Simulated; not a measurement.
# Pr2Si4Os4, PBE: a self-consistent calculation at fixed positions

Program: an electronic-structure code (development build), plane waves with its own PAW datasets. The cell is a slab in vacuum. It was generated, and needn't be a real material.

## Input

Lengths are in Å, energies in eV and positions fractional. Keys for the starting density, mixing and convergence are left out.

```yaml
crystal:
  lattice:
    - [4.104068, 0.0, 0.0]
    - [-0.122979, -4.200084, 0.0]
    - [0.0, 0.0, 25.44988224]
  atoms:
    - { symbol: Pr, position: [0.200058, 0.180583, 0.380605] }
    - { symbol: Pr, position: [0.736658, 0.714317, 0.57070534] }
    - { symbol: Si, position: [0.714435, 0.705818, 0.43457792] }
    - { symbol: Si, position: [0.275781, 0.20029, 0.62086823] }
    - { symbol: Si, position: [0.711224, 0.682947, 0.33398976] }
    - { symbol: Si, position: [0.251672, 0.211246, 0.52179321] }
    - { symbol: Os, position: [0.702352, 0.215187, 0.47716661] }
    - { symbol: Os, position: [0.292914, 0.697247, 0.66601024] }
    - { symbol: Os, position: [0.245605, 0.700453, 0.47772619] }
    - { symbol: Os, position: [0.771947, 0.217386, 0.66529443] }
kpoints:
  mp_grid: { grid: [5, 4, 1], shift: [0.0, 0.5, 0.0] }
magnetization:
  spin_polarized: false
scf:
  occupations: { method: cold, width: 0.0124 }
  lower_state_search: "off"
hamiltonian:
  pseudopotentials: { kind: paw }
  xc: pbe
efield:
  axis: 3
  dipole_correction: true
basis:
  ecutwfc: 420
```

## Result

- Free energy: -61948.9314 eV per cell, -6194.8931 eV per atom (its zero depends on the PAW datasets)
- Energy extrapolated to zero smearing: -61948.9312 eV per cell
- Valence electrons: 106
- k-points at the start of the run: 10
- Spin: not polarised

Electrons near each atom are the smooth valence density's integral over a sphere (radii in Å: Pr 1.40, Si 1.40, Os 1.40). The spheres may overlap, only waves up to 11 Å⁻¹ are summed, and the values aren't ionic charges.

| Atom | Electrons |
|---|---|
| Pr 1 | 10.38 |
| Pr 2 | 10.47 |
| Si 3 | 4.33 |
| Si 4 | 4.17 |
| Si 5 | 3.01 |
| Si 6 | 4.35 |
| Os 7 | 15.31 |
| Os 8 | 14.73 |
| Os 9 | 15.29 |
| Os 10 | 14.78 |

Long-wave Fourier components of the smooth valence density, as the integral over the cell of the density times exp(-iG·r), in electrons:

| h k l | d, Å | Re | Im |
|---|---|---|---|
| 0 0 1 | 25.450 | -80.7 | 17.9 |
| 0 0 2 | 12.725 | 27.7 | -14.4 |
| 0 0 3 | 8.483 | 8.44 | -8.71 |
| 0 0 4 | 6.362 | -5.75 | 28.6 |
| 0 0 5 | 5.090 | -18.5 | -27.1 |
| 0 0 6 | 4.242 | 32.1 | 9.11 |
| 0 1 0 | 4.200 | -1.18 | -0.12 |
| 0 1 1 | 4.144 | -3.11 | -3.35 |
| 0 1 -1 | 4.144 | 4.91 | 2.06 |
| 1 0 0 | 4.102 | -4.22 | 0.19 |
| 1 0 1 | 4.050 | -1.01 | -3.13 |
| 1 0 -1 | 4.050 | 8.26 | 1.69 |
| 0 1 2 | 3.988 | 6.67 | 6.31 |
| 0 1 -2 | 3.988 | -7.94 | -1.13 |

This state isn't known to be the ground state. Spin polarisation was switched off, and a magnetic state may lie much lower.
